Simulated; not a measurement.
# Na4TlP2, r2SCAN: a self-consistent calculation at fixed positions

Program: an electronic-structure code (development build), plane waves with its own PAW datasets. The cell is a known structure type with other elements put in, at an estimated volume, with no exact symmetry. It was generated, and needn't be a real material.

## Input

Lengths are in Å, energies in eV and positions fractional. Keys for the starting density, mixing and convergence are left out.

```yaml
crystal:
  lattice:
    - [5.07296416, -0.0007632, -0.00086963]
    - [-2.53714241, 4.39472469, 8.311e-05]
    - [-0.00103179, -2.93024688, 8.59590384]
  atoms:
    - { symbol: Na, position: [0.220286, 0.450113, 0.619733] }
    - { symbol: Na, position: [0.769003, 0.629613, 0.40763] }
    - { symbol: Tl, position: [0.948585, 0.004469, 0.987057] }
    - { symbol: P, position: [0.116777, 0.244431, 0.296732] }
    - { symbol: P, position: [0.879384, 0.816012, 0.753601] }
    - { symbol: Na, position: [0.359647, 0.79918, 0.232008] }
    - { symbol: Na, position: [0.567659, 0.095526, 0.788742] }
kpoints:
  mp_grid: { grid: [4, 4, 2], shift: [0.0, 0.5, 0.0] }
magnetization:
  spin_polarized: false
scf:
  occupations: { method: fermi_dirac }
  lower_state_search: "off"
hamiltonian:
  pseudopotentials: { kind: paw }
  xc: r2scan
basis:
  ecutwfc: 500
```

## Result

- Free energy: -18931.0253 eV per cell, -2704.4322 eV per atom (its zero depends on the PAW datasets)
- Energy extrapolated to zero smearing: -18930.9917 eV per cell
- Valence electrons: 59
- k-points at the start of the run: 16
- Spin: not polarised

Electrons near each atom are the smooth valence density's integral over a sphere (radii in Å: Na 1.40, Tl 1.40, P 1.39). The spheres may overlap, only waves up to 11 Å⁻¹ are summed, and the values aren't ionic charges.

| Atom | Electrons |
|---|---|
| Na 1 | 8.27 |
| Na 2 | 8.25 |
| Tl 3 | 11.70 |
| P 4 | 4.32 |
| P 5 | 5.05 |
| Na 6 | 8.27 |
| Na 7 | 8.34 |

Long-wave Fourier components of the smooth valence density, as its integral over the cell times exp(-iG·r), in electrons:

| h k l | d, Å | Re | Im |
|---|---|---|---|
| 0 0 1 | 8.596 | 0.28 | 1.99 |
| 0 1 -1 | 4.332 | 10.8 | -6.01 |
| 1 -1 0 | 4.332 | 5.36 | 7.44 |
| 1 0 0 | 4.330 | 4.26 | 0.42 |
| 0 0 2 | 4.298 | -7.32 | 4.71 |
| 0 1 0 | 4.159 | 6.64 | 5.44 |
| 1 -1 1 | 4.159 | -0.39 | 1.16 |
| 1 0 -1 | 4.159 | 8.04 | 3.43 |
| 0 1 -2 | 3.631 | -0.53 | -7.59 |
| 1 -1 -1 | 3.631 | 1.75 | 2.45 |
| 1 0 1 | 3.630 | 0.13 | 1.80 |
| 1 0 -2 | 3.345 | 29.7 | 7.35 |
| 0 1 1 | 3.345 | 28.3 | 0.69 |
| 1 -1 2 | 3.344 | 29.3 | 2.62 |

This state isn't known to be the ground state.
